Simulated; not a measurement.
# Hg4Se4Cl4Cu4, r2SCAN: a self-consistent calculation at fixed positions

Program: an electronic-structure code (development build), plane waves with its own PAW datasets. The cell is a known structure type with other elements put in, then strained and with its atoms displaced. It was generated, and needn't be a real material.

## Input

Lengths are in Å, energies in eV and positions fractional. Keys for the starting density, mixing and convergence are left out.

```yaml
crystal:
  lattice:
    - [9.967544, -0.011335, -0.271865]
    - [-0.010152, 8.673701, -0.093458]
    - [-0.112838, -0.043309, 4.102366]
  atoms:
    - { symbol: Hg, position: [0.242032, 0.72365, 0.469391] }
    - { symbol: Hg, position: [0.753756, 0.280797, 0.491869] }
    - { symbol: Se, position: [0.005772, 0.733187, 0.489863] }
    - { symbol: Se, position: [0.991179, 0.266183, 0.505708] }
    - { symbol: Se, position: [0.501499, 0.275612, 0.508283] }
    - { symbol: Se, position: [0.494608, 0.733387, 0.517334] }
    - { symbol: Hg, position: [0.496799, 0.495302, 0.50415] }
    - { symbol: Hg, position: [0.008612, 0.498998, 0.501605] }
    - { symbol: Cl, position: [0.25363, 0.049176, 0.999891] }
    - { symbol: Cl, position: [0.761236, 0.947422, 0.991059] }
    - { symbol: Cl, position: [0.248264, 0.47088, 0.017584] }
    - { symbol: Cl, position: [0.751727, 0.527893, 0.97982] }
    - { symbol: Cu, position: [0.087269, 0.298489, 0.99508] }
    - { symbol: Cu, position: [0.923857, 0.697421, 0.997106] }
    - { symbol: Cu, position: [0.587108, 0.691119, 0.039565] }
    - { symbol: Cu, position: [0.419291, 0.300549, 0.00819] }
kpoints:
  mp_grid: { grid: [2, 2, 5], shift: [0.0, 0.5, 0.5] }
magnetization:
  spin_polarized: false
scf:
  occupations: { method: cold, width: 0.0418 }
  lower_state_search: "off"
hamiltonian:
  pseudopotentials: { kind: paw }
  xc: r2scan
basis:
  ecutwfc: 500
```

## Result

- Free energy: -108075.8513 eV per cell, -6754.7407 eV per atom (its zero depends on the PAW datasets)
- Energy extrapolated to zero smearing: -108075.8513 eV per cell
- Valence electrons: 248
- k-points at the start of the run: 10
- Spin: not polarised

Electrons near each atom are the smooth valence density's integral over a sphere (radii in Å: Hg 1.40, Se 1.40, Cl 1.28, Cu 1.40). The spheres may overlap, only waves up to 11 Å⁻¹ are summed, and the values aren't ionic charges.

| Atom | Electrons |
|---|---|
| Hg 1 | 18.68 |
| Hg 2 | 18.67 |
| Se 3 | 16.18 |
| Se 4 | 16.14 |
| Se 5 | 16.66 |
| Se 6 | 15.91 |
| Hg 7 | 19.93 |
| Hg 8 | 19.70 |
| Cl 9 | 6.15 |
| Cl 10 | 6.15 |
| Cl 11 | 6.40 |
| Cl 12 | 6.39 |
| Cu 13 | 18.88 |
| Cu 14 | 18.92 |
| Cu 15 | 18.84 |
| Cu 16 | 18.94 |

Long-wave Fourier components of the smooth valence density, as its integral over the cell times exp(-iG·r), in electrons:

| h k l | d, Å | Re | Im |
|---|---|---|---|
| 1 0 0 | 9.956 | 2.03 | -1.95 |
| 0 1 0 | 8.672 | -74.9 | -0.85 |
| 1 -1 0 | 6.550 | 3.93 | -1.77 |
| 1 1 0 | 6.529 | -1.06 | 2.27 |
| 2 0 0 | 4.978 | 67.0 | -1.67 |
| 0 2 0 | 4.336 | -82.8 | 1.49 |
| 2 -1 0 | 4.323 | -46.0 | 2.90 |
| 2 1 0 | 4.311 | -38.8 | 2.98 |
| 0 0 1 | 4.097 | -27.5 | -5.14 |
| 1 -2 0 | 3.980 | -8.39 | 2.29 |
| 1 2 0 | 3.971 | 4.05 | -1.72 |
| 1 0 -1 | 3.864 | 1.51 | -1.84 |
| 0 1 -1 | 3.736 | 14.0 | -1.58 |
| 1 0 1 | 3.718 | -1.66 | 2.25 |

This state isn't known to be the ground state.
